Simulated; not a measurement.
# C4O8Rb4, a composed functional: a self-consistent calculation at fixed positions

Program: an electronic-structure code (development build), plane waves with its own PAW datasets. The cell matches entry 4313231 of the Crystallography Open Database, at 1.048 times its volume per atom.

## Input

Lengths are in Å, energies in eV and positions fractional. Keys for the starting density, mixing and convergence are left out.

```yaml
crystal:
  lattice:
    - [11.46466983, 0.0, 0.0]
    - [0.0, 6.39328687, 0.0]
    - [0.0, 0.0, 3.67879969]
  atoms:
    - { symbol: C, position: [0.44022, 0.0632, 0.0] }
    - { symbol: C, position: [0.55978, 0.9368, 0.0] }
    - { symbol: C, position: [0.94022, 0.4368, 0.0] }
    - { symbol: C, position: [0.05978, 0.5632, 0.0] }
    - { symbol: O, position: [0.45168, 0.2584, 0.0] }
    - { symbol: O, position: [0.54832, 0.7416, 0.0] }
    - { symbol: O, position: [0.95168, 0.2416, 0.0] }
    - { symbol: O, position: [0.04832, 0.7584, 0.0] }
    - { symbol: O, position: [0.34863, 0.97059, 0.0] }
    - { symbol: O, position: [0.65137, 0.02941, 0.0] }
    - { symbol: O, position: [0.84863, 0.52941, 0.0] }
    - { symbol: O, position: [0.15137, 0.47059, 0.0] }
    - { symbol: Rb, position: [0.3472, 0.59303, 0.5] }
    - { symbol: Rb, position: [0.6528, 0.40697, 0.5] }
    - { symbol: Rb, position: [0.8472, 0.90697, 0.5] }
    - { symbol: Rb, position: [0.1528, 0.09303, 0.5] }
kpoints:
  mp_grid: { grid: [2, 3, 5], shift: [0.0, 0.5, 0.5] }
magnetization:
  spin_polarized: false
scf:
  occupations: { method: gaussian, width: 0.0282 }
  lower_state_search: "off"
hamiltonian:
  pseudopotentials: { kind: paw }
  xc:
    exchange: { pbe: { weight: 1.0, kappa: 0.478, mu: 0.241 } }
    correlation: pbe
basis:
  ecutwfc: 420
```

## Result

- Free energy: -18619.4305 eV per cell, -1163.7144 eV per atom (its zero depends on the PAW datasets)
- Energy extrapolated to zero smearing: -18619.4305 eV per cell
- Valence electrons: 100
- k-points at the start of the run: 12
- Spin: not polarised

Electrons near each atom are the smooth valence density's integral over a sphere (radii in Å: C 1.06, O 0.95, Rb 1.40). The spheres may overlap, only waves up to 11 Å⁻¹ are summed, and the values aren't ionic charges.

| Atom | Electrons |
|---|---|
| C 1 | 5.83 |
| C 2 | 5.83 |
| C 3 | 5.83 |
| C 4 | 5.83 |
| O 5 | 5.95 |
| O 6 | 5.95 |
| O 7 | 5.95 |
| O 8 | 5.95 |
| O 9 | 6.03 |
| O 10 | 6.03 |
| O 11 | 6.03 |
| O 12 | 6.03 |
| Rb 13 | 7.45 |
| Rb 14 | 7.45 |
| Rb 15 | 7.45 |
| Rb 16 | 7.45 |

Long-wave Fourier components of the smooth valence density, as its integral over the cell times exp(-iG·r), in electrons:

| h k l | d, Å | Re | Im |
|---|---|---|---|
| 2 0 0 | 5.732 | 11.2 | 0.00 |
| 1 1 0 | 5.584 | -9.45 | 0.00 |
| 1 -1 0 | 5.584 | -9.45 | 0.00 |
| 2 1 0 | 4.268 | -0.98 | 0.00 |
| 2 -1 0 | 4.268 | 0.98 | 0.00 |
| 0 0 1 | 3.679 | 29.9 | 0.00 |
| 3 1 0 | 3.280 | -0.19 | 0.00 |
| 3 -1 0 | 3.280 | -0.19 | 0.00 |
| 0 2 0 | 3.197 | 12.0 | 0.00 |
| 2 0 1 | 3.096 | 21.5 | 0.00 |
| 2 0 -1 | 3.096 | 21.5 | 0.00 |
| 1 2 0 | 3.079 | -9.13 | 0.00 |
| 1 -2 0 | 3.079 | 9.13 | 0.00 |
| 1 1 1 | 3.072 | -25.2 | 0.00 |

This state isn't known to be the ground state.
